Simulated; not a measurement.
# CH4, PBE: a self-consistent calculation at fixed positions

Program: an electronic-structure code (development build), plane waves with its own PAW datasets. The system is an isolated atom, molecule or cluster in a periodic box.

## Input

Lengths are in Å, energies in eV and positions fractional. Keys for the starting density, mixing and convergence are left out.

```yaml
crystal:
  lattice:
    - [9.257013, 0.0, 0.0]
    - [0.0, 9.577491, 0.0]
    - [0.0, 0.0, 9.533542]
  atoms:
    - { symbol: C, position: [0.478028295, 0.512943159, 0.518082752], spin: 1.0 }
    - { symbol: H, position: [0.424783651, 0.568336836, 0.58744796] }
    - { symbol: H, position: [0.575216349, 0.582309307, 0.483973505] }
    - { symbol: H, position: [0.527496024, 0.417690693, 0.559472095] }
    - { symbol: H, position: [0.431207352, 0.495225316, 0.41255204] }
kpoints:
  mp_grid: { grid: [1, 1, 1], shift: [0.0, 0.0, 0.0] }
magnetization:
  spin_polarized: true
scf:
  occupations: { method: gaussian, width: 0.1334 }
hamiltonian:
  pseudopotentials: { kind: paw }
  xc: pbe
basis:
  ecutwfc: 420
total_charge: -1
```

## Result

- Free energy: -316.8058 eV per cell, -63.3612 eV per atom (its zero depends on the PAW datasets)
- Energy extrapolated to zero smearing: -316.7840 eV per cell
- Valence electrons: 9
- k-points at the start of the run: 1
- Spin: collinear, with every site's spin moment under 0.01 μB

Electrons near each atom are the smooth valence density's integral over a sphere (radii in Å: C 1.06, H 0.66). The spheres may overlap, only waves up to 11 Å⁻¹ are summed, and the values aren't ionic charges.

| Atom | Electrons |
|---|---|
| C 1 | 4.63 |
| H 2 | 1.02 |
| H 3 | 0.79 |
| H 4 | 0.86 |
| H 5 | 0.85 |

Long-wave Fourier components of the smooth valence density, as its integral over the cell times exp(-iG·r), in electrons:

| h k l | d, Å | Re | Im |
|---|---|---|---|
| 0 1 0 | 9.578 | -7.27 | 0.68 |
| 0 0 1 | 9.534 | -7.24 | 0.68 |
| 1 0 0 | 9.257 | -7.24 | -0.75 |
| 0 1 1 | 6.757 | 6.57 | -1.20 |
| 0 1 -1 | 6.757 | 6.64 | -0.04 |
| 1 1 0 | 6.656 | 6.66 | 0.20 |
| 1 -1 0 | 6.656 | 6.54 | 1.32 |
| 1 0 1 | 6.641 | 6.64 | -0.02 |
| 1 0 -1 | 6.641 | 6.53 | 1.27 |
| 1 1 1 | 5.458 | -6.07 | 0.57 |
| 1 1 -1 | 5.458 | -6.03 | -0.79 |
| 1 -1 1 | 5.458 | -6.04 | -0.72 |
| 1 -1 -1 | 5.458 | -5.93 | -1.57 |
| 0 2 0 | 4.789 | 5.50 | -1.10 |

This state isn't known to be the ground state.
